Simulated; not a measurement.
# Cd2Ti2, HSE06: a self-consistent calculation at fixed positions

Program: an electronic-structure code (development build), plane waves with its own PAW datasets. The cell is a crystal's, with a point defect. It was generated, and needn't be a real material.

## Input

Lengths are in Å, energies in eV and positions fractional. Keys for the starting density, mixing and convergence are left out.

```yaml
crystal:
  lattice:
    - [2.870166, 0.011543, -0.0045]
    - [0.011543, 2.902537, -0.02215]
    - [-0.013876, -0.068295, 8.875962]
  atoms:
    - { symbol: Cd, position: [0.008913, 0.526975, 0.617556] }
    - { symbol: Ti, position: [0.498435, 0.99667, 0.386605], spin: 1.0 }
    - { symbol: Cd, position: [0.979154, 0.517855, 0.115175] }
    - { symbol: Ti, position: [0.506163, 0.031585, 0.880982], spin: 1.0 }
kpoints:
  mp_grid: { grid: [6, 6, 2], shift: [0, 0, 0] }
magnetization:
  spin_polarized: true
scf:
  occupations: { method: fermi_dirac, width: 0.0155 }
hamiltonian:
  pseudopotentials: { kind: paw }
  xc: hse06
basis:
  ecutwfc: 420
```

## Result

- Free energy: -21514.2469 eV per cell, -5378.5617 eV per atom (its zero depends on the PAW datasets)
- Energy extrapolated to zero smearing: -21514.2469 eV per cell
- Valence electrons: 64
- k-points at the start of the run: 40
- Spin: collinear
- Total spin moment of the cell: about 3.0 μB

Electrons near each atom are the smooth valence density's integral over a sphere (radii in Å: Cd 1.40, Ti 1.40). The spheres may overlap, only waves up to 11 Å⁻¹ are summed, and the values aren't ionic charges. The spin moments are the program's own, from other spheres that don't overlap.

| Atom | Electrons | Spin moment, μB |
|---|---|---|
| Cd 1 | 19.02 | 0.04 |
| Ti 2 | 10.74 | 1.15 |
| Cd 3 | 18.99 | 0.03 |
| Ti 4 | 10.74 | 1.15 |

Long-wave Fourier components of the smooth valence density, as its integral over the cell times exp(-iG·r), in electrons:

| h k l | d, Å | Re | Im |
|---|---|---|---|
| 0 0 1 | 8.875 | -0.07 | 0.51 |
| 0 0 2 | 4.438 | 5.63 | -14.2 |
| 0 0 3 | 2.958 | -0.14 | -0.79 |
| 0 1 0 | 2.902 | -12.3 | 2.47 |
| 1 0 0 | 2.870 | 12.2 | 1.18 |
| 0 1 -1 | 2.771 | -0.95 | -1.63 |
| 0 1 1 | 2.746 | 0.03 | -1.58 |
| 1 0 -1 | 2.733 | -1.13 | 1.98 |
| 1 0 1 | 2.728 | 1.57 | 2.02 |
| 0 1 -2 | 2.446 | -5.38 | -34.0 |
| 1 0 -2 | 2.413 | 0.46 | 34.2 |
| 0 1 2 | 2.412 | 3.06 | 34.1 |
| 1 0 2 | 2.407 | 1.78 | -33.8 |
| 0 0 4 | 2.219 | -30.8 | -2.05 |

This state isn't known to be the ground state.
